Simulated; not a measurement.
# Au4SrSi4, a composed functional: a self-consistent calculation at fixed positions

Program: an electronic-structure code (development build), plane waves with its own PAW datasets. The cell is a crystal's, with a point defect. It was generated, and needn't be a real material.

## Input

Lengths are in Å, energies in eV and positions fractional. Keys for the starting density, mixing and convergence are left out.

```yaml
crystal:
  lattice:
    - [-2.223884, 2.337339, 5.01102]
    - [4.277604, -0.036402, -0.057647]
    - [2.151081, 6.419055, -4.786848]
  atoms:
    - { symbol: Au, position: [0.166046, 0.208043, 0.633611] }
    - { symbol: Au, position: [0.666843, 0.197494, 0.14184] }
    - { symbol: Au, position: [0.324702, 0.770766, 0.898045] }
    - { symbol: Au, position: [0.868956, 0.767266, 0.39024] }
    - { symbol: Sr, position: [0.449411, 0.975526, 0.494856] }
    - { symbol: Si, position: [0.030447, 0.375739, 0.328146] }
    - { symbol: Si, position: [0.549766, 0.29544, 0.817491] }
    - { symbol: Si, position: [0.465742, 0.605291, 0.210539] }
    - { symbol: Si, position: [0.92707, 0.661694, 0.643762] }
kpoints:
  mp_grid: { grid: [4, 5, 3], shift: [0.0, 0.5, 0.5] }
magnetization:
  spin_polarized: false
scf:
  occupations: { method: gaussian, width: 0.2168 }
  lower_state_search: "off"
hamiltonian:
  pseudopotentials: { kind: paw }
  xc: { exchange: r2scan, correlation: pbesol }
basis:
  ecutwfc: 500
```

## Result

- Free energy: -58832.7509 eV per cell, -6536.9723 eV per atom (its zero depends on the PAW datasets)
- Energy extrapolated to zero smearing: -58832.7046 eV per cell
- Valence electrons: 102
- k-points at the start of the run: 31
- Spin: not polarised

Electrons near each atom are the smooth valence density's integral over a sphere (radii in Å: Au 1.40, Sr 1.40, Si 1.40). The spheres may overlap, only waves up to 11 Å⁻¹ are summed, and the values aren't ionic charges.

| Atom | Electrons |
|---|---|
| Au 1 | 18.38 |
| Au 2 | 18.19 |
| Au 3 | 18.11 |
| Au 4 | 18.61 |
| Sr 5 | 8.19 |
| Si 6 | 3.88 |
| Si 7 | 3.82 |
| Si 8 | 3.63 |
| Si 9 | 4.51 |

Long-wave Fourier components of the smooth valence density, as its integral over the cell times exp(-iG·r), in electrons:

| h k l | d, Å | Re | Im |
|---|---|---|---|
| 0 0 1 | 7.844 | -10.2 | -2.05 |
| 1 0 0 | 5.383 | -3.47 | -3.97 |
| 1 0 -1 | 4.920 | -55.0 | -1.47 |
| 1 0 1 | 4.075 | 11.9 | 0.42 |
| 1 -1 -1 | 3.960 | -23.5 | 1.57 |
| 0 0 2 | 3.922 | 3.98 | 0.19 |
| 0 1 0 | 3.884 | 13.2 | 1.58 |
| 1 -1 0 | 3.827 | -8.04 | -4.45 |
| 0 1 1 | 3.747 | -3.68 | -0.15 |
| 1 0 -2 | 3.522 | -5.41 | -6.48 |
| 1 -1 -2 | 3.301 | -8.94 | 1.47 |
| 0 1 -1 | 3.264 | -4.25 | -0.59 |
| 1 -1 1 | 3.082 | -33.8 | 10.9 |
| 0 1 2 | 3.034 | -36.8 | 6.61 |

This state isn't known to be the ground state.
